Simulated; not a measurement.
# RhO3Sr, PBE +U: a self-consistent calculation at fixed positions

Program: an electronic-structure code (development build), plane waves with its own PAW datasets. The cell is a known structure type with other elements put in, at an estimated volume. It was generated, and needn't be a real material.

## Input

Lengths are in Å, energies in eV and positions fractional. Keys for the starting density, mixing and convergence are left out.

```yaml
crystal:
  lattice:
    - [3.98495715, 0.0, 0.0]
    - [0.0, 3.98495715, 0.0]
    - [0.0, 0.0, 3.98495715]
  atoms:
    - { symbol: Rh, position: [0.0, 0.0, 0.0], spin: 5.0 }
    - { symbol: O, position: [0.5, 0.0, 0.0] }
    - { symbol: O, position: [0.0, 0.5, 0.0] }
    - { symbol: O, position: [0.0, 0.0, 0.5] }
    - { symbol: Sr, position: [0.5, 0.5, 0.5] }
kpoints:
  mp_grid: { grid: [5, 5, 5], shift: [0.0, 0.0, 0.0] }
magnetization:
  spin_polarized: true
scf:
  occupations: { method: fermi_dirac, width: 0.0725 }
hamiltonian:
  pseudopotentials: { kind: paw }
  xc: pbe
  hubbard:
    projectors: all-electron-ortho-atomic
    sites: [{ species: Rh, l: d, u_eff: 2.58 }]
basis:
  ecutwfc: 420
```

## Result

- Free energy: -11647.7293 eV per cell, -2329.5459 eV per atom (its zero depends on the PAW datasets)
- Energy extrapolated to zero smearing: -11647.6902 eV per cell
- Valence electrons: 45
- k-points at the start of the run: 63 (the crystal's symmetry wasn't imposed)
- Spin: collinear
- Total spin moment of the cell: about 1.2 μB

Electrons near each atom are the smooth valence density's integral over a sphere (radii in Å: Rh 1.40, O 0.95, Sr 1.40). The spheres may overlap, only waves up to 11 Å⁻¹ are summed, and the values aren't ionic charges. The spin moments are the program's own, from other spheres that don't overlap.

| Atom | Electrons | Spin moment, μB |
|---|---|---|
| Rh 1 | 16.80 | 0.55 |
| O 2 | 5.67 | 0.16 |
| O 3 | 5.67 | 0.16 |
| O 4 | 5.67 | 0.16 |
| Sr 5 | 8.00 | 0.01 |

Eigenvalues of the Hubbard occupation matrices (spin up; spin down):

- Rh 1 4d: 0.49 0.49 0.99 0.99 0.99; 0.47 0.47 0.82 0.82 0.82

Long-wave Fourier components of the smooth valence density, as the integral over the cell of the density times exp(-iG·r), in electrons:

| h k l | d, Å | Re | Im |
|---|---|---|---|
| 0 0 1 | 3.985 | 11.6 | 0.00 |
| 0 1 0 | 3.985 | 11.6 | 0.00 |
| 1 0 0 | 3.985 | 11.6 | 0.00 |
| 0 1 1 | 2.818 | 9.91 | 0.00 |
| 0 1 -1 | 2.818 | 9.91 | 0.00 |
| 1 0 1 | 2.818 | 9.91 | 0.00 |
| 1 0 -1 | 2.818 | 9.91 | 0.00 |
| 1 1 0 | 2.818 | 9.91 | 0.00 |
| 1 -1 0 | 2.818 | 9.91 | 0.00 |
| 1 1 1 | 2.301 | -5.76 | 0.00 |
| 1 1 -1 | 2.301 | -5.76 | 0.00 |
| 1 -1 1 | 2.301 | -5.76 | 0.00 |
| 1 -1 -1 | 2.301 | -5.76 | 0.00 |
| 0 0 2 | 1.992 | 17.8 | 0.00 |

This state isn't known to be the ground state.
